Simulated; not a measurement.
# CsH3, a composed functional: a self-consistent calculation at fixed positions

Program: an electronic-structure code (development build), plane waves with its own PAW datasets. The cell is a known structure type with other elements put in, then strained and with its atoms displaced. It was generated, and needn't be a real material.

## Input

Lengths are in Å, energies in eV and positions fractional. Keys for the starting density, mixing and convergence are left out.

```yaml
crystal:
  lattice:
    - [0.004102, -2.047799, 3.270611]
    - [1.303577, -1.568002, -3.264639]
    - [5.676874, 0.005172, 0.010373]
  atoms:
    - { symbol: Cs, position: [0.979881, 0.008229, 0.985763] }
    - { symbol: H, position: [0.579095, 0.170076, 0.24278] }
    - { symbol: H, position: [0.41241, 0.829787, 0.754658] }
    - { symbol: H, position: [0.505845, 0.980117, 0.510681] }
kpoints:
  mp_grid: { grid: [4, 4, 2], shift: [0, 0, 0] }
magnetization:
  spin_polarized: false
scf:
  occupations: { method: fermi_dirac }
hamiltonian:
  pseudopotentials: { kind: paw }
  xc:
    exchange: pbe
    correlation: pbe
    exx: { coeff: 0.115, omega: 0.196 }
basis:
  ecutwfc: 420
```

## Result

The hybrid ran on the mesh above. Its free energy and density were then corrected to a 6×6×4 mesh, by adding the change that a PBE run showed between the two meshes.

- Free energy: -5719.0956 eV per cell, -1429.7739 eV per atom (its zero depends on the PAW datasets)
- Valence electrons: 12
- k-points at the start of the run: 20
- Spin: not polarised

Electrons near each atom are the smooth valence density's integral over a sphere (radii in Å: Cs 1.40, H 0.66). The spheres may overlap, only waves up to 11 Å⁻¹ are summed, and the values aren't ionic charges.

| Atom | Electrons |
|---|---|
| Cs 1 | 6.76 |
| H 2 | 0.63 |
| H 3 | 0.64 |
| H 4 | 0.50 |

Long-wave Fourier components of the smooth valence density, as its integral over the cell times exp(-iG·r), in electrons:

| h k l | d, Å | Re | Im |
|---|---|---|---|
| 0 0 1 | 5.226 | 5.20 | 0.56 |
| 1 -1 0 | 3.269 | 1.39 | 0.68 |
| 1 0 0 | 3.262 | 1.38 | 0.42 |
| 0 1 1 | 3.256 | 1.41 | 0.07 |
| 1 0 1 | 3.073 | 4.48 | 0.66 |
| 1 -1 -1 | 3.070 | 4.57 | 0.21 |
| 0 1 0 | 3.064 | 4.55 | -0.11 |
| 0 0 2 | 2.613 | 1.23 | 0.29 |
| 1 -1 1 | 2.545 | 1.67 | 0.39 |
| 1 0 -1 | 2.538 | 1.76 | 0.08 |
| 0 1 2 | 2.537 | 1.72 | 0.22 |
| 1 0 2 | 2.288 | 1.91 | 0.55 |
| 1 -1 -2 | 2.283 | 1.95 | -0.01 |
| 0 1 -1 | 2.282 | 1.95 | -0.29 |

This state isn't known to be the ground state.
